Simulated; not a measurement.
# Ag2La2Sb3As, a composed functional: a self-consistent calculation at fixed positions

Program: an electronic-structure code (development build), plane waves with its own PAW datasets. The cell is a crystal's, with a point defect. It was generated, and needn't be a real material.

## Input

Lengths are in Å, energies in eV and positions fractional. Keys for the starting density, mixing and convergence are left out.

```yaml
crystal:
  lattice:
    - [4.231691, 0.003092, -0.020901]
    - [0.003092, 4.216429, 0.037588]
    - [-0.051723, 0.093017, 10.405934]
  atoms:
    - { symbol: Ag, position: [0.741409, 0.283581, 0.007706] }
    - { symbol: Ag, position: [0.259483, 0.761212, 0.99368] }
    - { symbol: La, position: [0.149025, 0.244805, 0.771948] }
    - { symbol: La, position: [0.717883, 0.755448, 0.23777] }
    - { symbol: Sb, position: [0.216052, 0.203268, 0.326763] }
    - { symbol: Sb, position: [0.657028, 0.733193, 0.699209] }
    - { symbol: Sb, position: [0.720987, 0.280229, 0.532808] }
    - { symbol: As, position: [0.239631, 0.781567, 0.506622] }
kpoints:
  mp_grid: { grid: [4, 4, 2], shift: [0.0, 0.5, 0.0] }
magnetization:
  spin_polarized: false
scf:
  occupations: { method: fermi_dirac }
  lower_state_search: "off"
hamiltonian:
  pseudopotentials: { kind: paw }
  xc: { exchange: rpw86, correlation: lyp }
basis:
  ecutwfc: 420
```

## Result

- Free energy: -52347.8721 eV per cell, -6543.4840 eV per atom (its zero depends on the PAW datasets)
- Energy extrapolated to zero smearing: -52347.7951 eV per cell
- Valence electrons: 120
- k-points at the start of the run: 16
- Spin: not polarised

Electrons near each atom are the smooth valence density's integral over a sphere (radii in Å: Ag 1.40, La 1.40, Sb 1.40, As 1.40). The spheres may overlap, only waves up to 11 Å⁻¹ are summed, and the values aren't ionic charges.

| Atom | Electrons |
|---|---|
| Ag 1 | 18.10 |
| Ag 2 | 18.09 |
| La 3 | 8.42 |
| La 4 | 8.33 |
| Sb 5 | 13.45 |
| Sb 6 | 13.54 |
| Sb 7 | 13.38 |
| As 8 | 14.25 |

Long-wave Fourier components of the smooth valence density, as its integral over the cell times exp(-iG·r), in electrons:

| h k l | d, Å | Re | Im |
|---|---|---|---|
| 0 0 1 | 10.404 | -0.64 | 4.18 |
| 0 0 2 | 5.202 | 25.1 | -2.57 |
| 1 0 0 | 4.231 | -4.25 | -1.60 |
| 0 1 0 | 4.216 | 0.65 | 1.49 |
| 1 0 -1 | 3.933 | 8.56 | 6.59 |
| 0 1 1 | 3.932 | -10.8 | -3.75 |
| 1 0 1 | 3.906 | -7.29 | -0.24 |
| 0 1 -1 | 3.883 | 4.03 | 4.23 |
| 0 0 3 | 3.468 | 23.6 | 2.54 |
| 0 1 2 | 3.304 | 7.38 | 3.36 |
| 1 0 -2 | 3.299 | -20.5 | -10.3 |
| 1 0 2 | 3.267 | 18.2 | 2.23 |
| 0 1 -2 | 3.247 | -12.3 | -4.09 |
| 1 1 0 | 2.989 | 22.2 | -18.2 |

This state isn't known to be the ground state.
